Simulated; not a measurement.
# NaN2Br2, CAM-B3LYP: a self-consistent calculation at fixed positions

Program: an electronic-structure code (development build), plane waves with its own PAW datasets. The cell is a known structure type with other elements put in, at an estimated volume. It was generated, and needn't be a real material.

## Input

Lengths are in Å, energies in eV and positions fractional. Keys for the starting density, mixing and convergence are left out.

```yaml
crystal:
  lattice:
    - [4.228138, 4.228138, 0.0]
    - [4.228138, -4.228138, 0.0]
    - [0.0, 0.0, -4.084728]
  atoms:
    - { symbol: Na, position: [0.0, 0.0, 0.0] }
    - { symbol: "N", position: [0.25, 0.75, 0.0] }
    - { symbol: "N", position: [0.75, 0.25, 0.0] }
    - { symbol: Br, position: [0.233, 0.233, 0.5] }
    - { symbol: Br, position: [0.767, 0.767, 0.5] }
kpoints:
  mp_grid: { grid: [2, 2, 3], shift: [0, 0, 0] }
magnetization:
  spin_polarized: false
scf:
  occupations: { method: fermi_dirac, width: 0.0875 }
hamiltonian:
  pseudopotentials: { kind: paw }
  xc: cam_b3lyp
basis:
  ecutwfc: 420
```

## Result

The hybrid ran on the mesh above. Its free energy and density were then corrected to a 3×3×5 mesh, by adding the change that a BLYP run showed between the two meshes.

- Free energy: -7836.5985 eV per cell, -1567.3197 eV per atom (its zero depends on the PAW datasets)
- Valence electrons: 33
- k-points at the start of the run: 6
- Spin: not polarised

Electrons near each atom are the smooth valence density's integral over a sphere (radii in Å: Na 1.40, N 1.02, Br 1.40). The spheres may overlap, only waves up to 11 Å⁻¹ are summed, and the values aren't ionic charges.

| Atom | Electrons |
|---|---|
| Na 1 | 8.71 |
| N 2 | 3.98 |
| N 3 | 3.98 |
| Br 4 | 5.88 |
| Br 5 | 5.88 |

Long-wave Fourier components of the smooth valence density, as its integral over the cell times exp(-iG·r), in electrons:

| h k l | d, Å | Re | Im |
|---|---|---|---|
| 0 1 0 | 5.979 | 9.23 | 0.00 |
| 1 0 0 | 5.979 | 9.23 | 0.00 |
| 1 1 0 | 4.228 | 6.44 | 0.00 |
| 1 -1 0 | 4.228 | 9.03 | 0.00 |
| 0 0 1 | 4.085 | 6.65 | 0.00 |
| 0 1 1 | 3.373 | 6.18 | 0.00 |
| 0 1 -1 | 3.373 | 6.18 | 0.00 |
| 1 0 1 | 3.373 | 6.18 | 0.00 |
| 1 0 -1 | 3.373 | 6.18 | 0.00 |
| 0 2 0 | 2.990 | -4.61 | 0.00 |
| 2 0 0 | 2.990 | -4.61 | 0.00 |
| 1 1 1 | 2.938 | 18.2 | 0.00 |
| 1 1 -1 | 2.938 | 18.2 | 0.00 |
| 1 -1 1 | 2.938 | -4.83 | 0.00 |

This state isn't known to be the ground state.
